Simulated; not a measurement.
# YS2Cs, a composed functional: a self-consistent calculation at fixed positions

Program: an electronic-structure code (development build), plane waves with its own PAW datasets. The cell is a known structure type with other elements put in, at an estimated volume. It was generated, and needn't be a real material.

## Input

Lengths are in Å, energies in eV and positions fractional. Keys for the starting density, mixing and convergence are left out.

```yaml
crystal:
  lattice:
    - [2.08661, 3.614112, 0.0]
    - [-2.08661, 3.614112, 0.0]
    - [0.0, -2.409408, 7.682301]
  atoms:
    - { symbol: "Y", position: [0.5, 0.5, 0.5] }
    - { symbol: S, position: [0.2321, 0.2321, 0.6963] }
    - { symbol: S, position: [0.7679, 0.7679, 0.3037] }
    - { symbol: Cs, position: [0.0, 0.0, 0.0] }
kpoints:
  mp_grid: { grid: [5, 5, 3], shift: [0.0, 0.0, 0.0] }
magnetization:
  spin_polarized: false
scf:
  occupations: { method: tetrahedron }
  lower_state_search: "off"
hamiltonian:
  pseudopotentials: { kind: paw }
  xc: { exchange: { rpbe: 0.48, rpw86: 0.52 }, correlation: lyp }
basis:
  ecutwfc: 420
```

## Result

- Free energy: -11402.2358 eV per cell, -2850.5590 eV per atom (its zero depends on the PAW datasets)
- Valence electrons: 32
- k-points at the start of the run: 24
- Spin: not polarised

Electrons near each atom are the smooth valence density's integral over a sphere (radii in Å: Y 1.40, S 1.32, Cs 1.40). The spheres may overlap, only waves up to 11 Å⁻¹ are summed, and the values aren't ionic charges.

| Atom | Electrons |
|---|---|
| Y 1 | 8.72 |
| S 2 | 5.40 |
| S 3 | 5.40 |
| Cs 4 | 6.73 |

Long-wave Fourier components of the smooth valence density, as the integral over the cell of the density times exp(-iG·r), in electrons:

| h k l | d, Å | Re | Im |
|---|---|---|---|
| 0 0 1 | 7.682 | -5.67 | 0.00 |
| 0 0 2 | 3.841 | 5.07 | 0.00 |
| 1 1 -1 | 3.571 | -1.30 | 0.00 |
| 0 1 0 | 3.571 | -1.30 | 0.00 |
| 1 0 0 | 3.571 | -1.30 | 0.00 |
| 1 1 0 | 3.449 | 3.26 | 0.00 |
| 0 1 -1 | 3.449 | 3.26 | 0.00 |
| 1 0 -1 | 3.449 | 3.26 | 0.00 |
| 0 1 1 | 3.062 | 13.6 | 0.00 |
| 1 0 1 | 3.062 | 13.6 | 0.00 |
| 1 1 -2 | 3.062 | 13.6 | 0.00 |
| 0 1 -2 | 2.844 | 0.39 | 0.00 |
| 1 1 1 | 2.844 | 0.39 | 0.00 |
| 1 0 -2 | 2.844 | 0.39 | 0.00 |

This state isn't known to be the ground state.
